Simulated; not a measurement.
# O6F2K6C2, PBE: a self-consistent calculation at fixed positions

Program: an electronic-structure code (development build), plane waves with its own PAW datasets. The cell is strained, with displaced atoms. It was generated, and needn't be a real material.

## Input

Lengths are in Å, energies in eV and positions fractional. Keys for the starting density, mixing and convergence are left out.

```yaml
crystal:
  lattice:
    - [3.693503, 2.339355, 5.420731]
    - [-3.83797, 2.129767, 5.60094]
    - [-0.253742, -4.297965, 5.443756]
  atoms:
    - { symbol: O, position: [0.938183, 0.735497, 0.572435] }
    - { symbol: O, position: [0.588413, 0.926058, 0.761725] }
    - { symbol: O, position: [0.741413, 0.57905, 0.934187] }
    - { symbol: O, position: [0.093678, 0.258104, 0.441104] }
    - { symbol: O, position: [0.418573, 0.081768, 0.260235] }
    - { symbol: O, position: [0.251649, 0.444446, 0.082258] }
    - { symbol: F, position: [0.019982, 0.998686, 0.002296] }
    - { symbol: F, position: [0.466879, 0.525374, 0.49921] }
    - { symbol: K, position: [0.293383, 0.737704, 0.193433] }
    - { symbol: K, position: [0.197383, 0.328299, 0.753067] }
    - { symbol: K, position: [0.739685, 0.186597, 0.338013] }
    - { symbol: K, position: [0.694364, 0.246624, 0.799086] }
    - { symbol: K, position: [0.820096, 0.672217, 0.242523] }
    - { symbol: K, position: [0.241322, 0.813461, 0.679593] }
    - { symbol: C, position: [0.764097, 0.745428, 0.757483] }
    - { symbol: C, position: [0.267113, 0.247414, 0.243403] }
kpoints:
  mp_grid: { grid: [3, 3, 3], shift: [0.5, 0.0, 0.5] }
magnetization:
  spin_polarized: false
scf:
  occupations: { method: fermi_dirac }
  lower_state_search: "off"
hamiltonian:
  pseudopotentials: { kind: paw }
  xc: pbe
basis:
  ecutwfc: 420
```

## Result

- Free energy: -14760.1289 eV per cell, -922.5081 eV per atom (its zero depends on the PAW datasets)
- Energy extrapolated to zero smearing: -14760.1289 eV per cell
- Valence electrons: 112
- k-points at the start of the run: 14
- Spin: not polarised

Electrons near each atom are the smooth valence density's integral over a sphere (radii in Å: O 0.95, F 0.96, K 1.40, C 1.06). The spheres may overlap, only waves up to 11 Å⁻¹ are summed, and the values aren't ionic charges.

| Atom | Electrons |
|---|---|
| O 1 | 5.79 |
| O 2 | 5.85 |
| O 3 | 5.94 |
| O 4 | 5.75 |
| O 5 | 6.07 |
| O 6 | 5.87 |
| F 7 | 6.70 |
| F 8 | 6.72 |
| K 9 | 7.92 |
| K 10 | 7.88 |
| K 11 | 7.84 |
| K 12 | 7.84 |
| K 13 | 7.85 |
| K 14 | 7.87 |
| C 15 | 5.45 |
| C 16 | 5.74 |

Long-wave Fourier components of the smooth valence density, as the integral over the cell of the density times exp(-iG·r), in electrons:

| h k l | d, Å | Re | Im |
|---|---|---|---|
| 1 0 0 | 6.119 | 0.95 | -3.65 |
| 0 1 0 | 6.039 | -2.76 | 1.64 |
| 0 0 1 | 6.018 | -1.72 | 0.34 |
| 1 1 1 | 5.483 | -0.90 | -1.34 |
| 0 1 1 | 5.267 | -1.39 | 2.80 |
| 1 1 0 | 5.168 | -1.64 | 3.94 |
| 1 0 1 | 4.908 | -3.39 | 1.94 |
| 1 0 -1 | 3.860 | 8.12 | 0.76 |
| 1 -1 0 | 3.758 | 5.08 | -0.10 |
| 0 1 -1 | 3.676 | 5.25 | 0.16 |
| 1 2 1 | 3.539 | 25.0 | -1.65 |
| 2 1 1 | 3.453 | 26.5 | -3.44 |
| 1 1 2 | 3.444 | 25.0 | -5.20 |
| 1 -1 -1 | 3.292 | 4.44 | -1.89 |

This state isn't known to be the ground state.
